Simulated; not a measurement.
# Y4In2Ge4, PBE: a self-consistent calculation at fixed positions

Program: an electronic-structure code (development build), plane waves with its own PAW datasets. The cell is a known structure type with other elements put in, at an estimated volume. It was generated, and needn't be a real material.

## Input

Lengths are in Å, energies in eV and positions fractional. Keys for the starting density, mixing and convergence are left out.

```yaml
crystal:
  lattice:
    - [7.277365, 0.0, 0.0]
    - [0.0, 7.277365, 0.0]
    - [0.0, 0.0, 4.172254]
  atoms:
    - { symbol: "Y", position: [0.17773, 0.67773, 0.5] }
    - { symbol: "Y", position: [0.32227, 0.17773, 0.5] }
    - { symbol: "Y", position: [0.82227, 0.32227, 0.5] }
    - { symbol: "Y", position: [0.67773, 0.82227, 0.5] }
    - { symbol: In, position: [0.0, 0.0, 0.0] }
    - { symbol: In, position: [0.5, 0.5, 0.0] }
    - { symbol: Ge, position: [0.37749, 0.87749, 0.0] }
    - { symbol: Ge, position: [0.12251, 0.37749, 0.0] }
    - { symbol: Ge, position: [0.62251, 0.12251, 0.0] }
    - { symbol: Ge, position: [0.87749, 0.62251, 0.0] }
kpoints:
  mp_grid: { grid: [3, 3, 4], shift: [0.5, 0.5, 0.0] }
magnetization:
  spin_polarized: false
scf:
  occupations: { method: fermi_dirac, width: 0.0421 }
  lower_state_search: "off"
hamiltonian:
  pseudopotentials: { kind: paw }
  xc: pbe
basis:
  ecutwfc: 420
```

## Result

- Free energy: -43777.4171 eV per cell, -4377.7417 eV per atom (its zero depends on the PAW datasets)
- Energy extrapolated to zero smearing: -43777.3935 eV per cell
- Valence electrons: 126
- k-points at the start of the run: 9
- Spin: not polarised

Electrons near each atom are the smooth valence density's integral over a sphere (radii in Å: Y 1.40, In 1.40, Ge 1.40). The spheres may overlap, only waves up to 11 Å⁻¹ are summed, and the values aren't ionic charges.

| Atom | Electrons |
|---|---|
| Y 1 | 8.91 |
| Y 2 | 8.91 |
| Y 3 | 8.91 |
| Y 4 | 8.91 |
| In 5 | 11.47 |
| In 6 | 11.47 |
| Ge 7 | 13.16 |
| Ge 8 | 13.16 |
| Ge 9 | 13.16 |
| Ge 10 | 13.16 |

Long-wave Fourier components of the smooth valence density, as its integral over the cell times exp(-iG·r), in electrons:

| h k l | d, Å | Re | Im |
|---|---|---|---|
| 1 1 0 | 5.146 | -10.3 | 0.00 |
| 1 -1 0 | 5.146 | -10.3 | 0.00 |
| 0 0 1 | 4.172 | 35.8 | 0.00 |
| 0 2 0 | 3.639 | 3.16 | 0.00 |
| 2 0 0 | 3.639 | 3.16 | 0.00 |
| 1 2 0 | 3.255 | 12.2 | 0.00 |
| 1 -2 0 | 3.255 | -12.2 | 0.00 |
| 2 1 0 | 3.255 | -12.2 | 0.00 |
| 2 -1 0 | 3.255 | 12.2 | 0.00 |
| 1 1 1 | 3.241 | -0.33 | 0.00 |
| 1 1 -1 | 3.241 | -0.33 | 0.00 |
| 1 -1 1 | 3.241 | -0.33 | 0.00 |
| 1 -1 -1 | 3.241 | -0.33 | 0.00 |
| 0 2 1 | 2.742 | 26.4 | 0.00 |

This state isn't known to be the ground state.
